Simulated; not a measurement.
# F6Rb2Th, r2SCAN: a self-consistent calculation at fixed positions

Program: an electronic-structure code (development build), plane waves with its own PAW datasets. The cell matches entry 2310863 of the Crystallography Open Database, at 1.015 times its volume per atom.

## Input

Lengths are in Å, energies in eV and positions fractional. Keys for the starting density, mixing and convergence are left out.

```yaml
crystal:
  lattice:
    - [3.441675, 5.961152, 0.0]
    - [-3.441675, 5.961152, 0.0]
    - [0.0, 0.0, 3.848647]
  atoms:
    - { symbol: F, position: [0.22, 0.78, 0.5] }
    - { symbol: F, position: [0.78, 0.0, 0.5] }
    - { symbol: F, position: [0.0, 0.22, 0.5] }
    - { symbol: Rb, position: [0.3333, 0.3334, 0.5] }
    - { symbol: Rb, position: [0.6667, 0.6666, 0.5] }
    - { symbol: F, position: [0.64, 0.36, 0.0] }
    - { symbol: F, position: [0.36, 0.0, 0.0] }
    - { symbol: F, position: [0.0, 0.64, 0.0] }
    - { symbol: Th, position: [0.0, 0.0, 0.0] }
kpoints:
  mp_grid: { grid: [3, 3, 5], shift: [0.0, 0.0, 0.5] }
magnetization:
  spin_polarized: false
scf:
  occupations: { method: gaussian, width: 0.012 }
  lower_state_search: "off"
hamiltonian:
  pseudopotentials: { kind: paw }
  xc: r2scan
basis:
  ecutwfc: 500
```

## Result

- Free energy: -24676.1295 eV per cell, -2741.7922 eV per atom (its zero depends on the PAW datasets)
- Energy extrapolated to zero smearing: -24676.1295 eV per cell
- Valence electrons: 72
- k-points at the start of the run: 12
- Spin: not polarised

Electrons near each atom are the smooth valence density's integral over a sphere (radii in Å: F 0.96, Rb 1.40, Th 1.40). The spheres may overlap, only waves up to 11 Å⁻¹ are summed, and the values aren't ionic charges.

| Atom | Electrons |
|---|---|
| F 1 | 6.75 |
| F 2 | 6.75 |
| F 3 | 6.75 |
| Rb 4 | 7.48 |
| Rb 5 | 7.48 |
| F 6 | 6.71 |
| F 7 | 6.71 |
| F 8 | 6.71 |
| Th 9 | 8.29 |

Long-wave Fourier components of the smooth valence density, as its integral over the cell times exp(-iG·r), in electrons:

| h k l | d, Å | Re | Im |
|---|---|---|---|
| 0 1 0 | 5.961 | 8.57 | 0.00 |
| 1 0 0 | 5.961 | 8.58 | 0.00 |
| 1 1 0 | 5.961 | 8.58 | 0.00 |
| 0 0 1 | 3.849 | -5.29 | 0.00 |
| 1 2 0 | 3.442 | 2.69 | -5.68 |
| 1 -1 0 | 3.442 | 2.69 | -5.68 |
| 2 1 0 | 3.442 | 2.69 | 5.68 |
| 0 1 1 | 3.233 | -0.56 | 0.00 |
| 0 1 -1 | 3.233 | -0.56 | 0.00 |
| 1 0 1 | 3.233 | -0.57 | 0.00 |
| 1 0 -1 | 3.233 | -0.57 | 0.00 |
| 1 1 1 | 3.233 | -0.57 | 0.00 |
| 1 1 -1 | 3.233 | -0.57 | 0.00 |
| 0 2 0 | 2.981 | -1.65 | 0.00 |

This state isn't known to be the ground state.
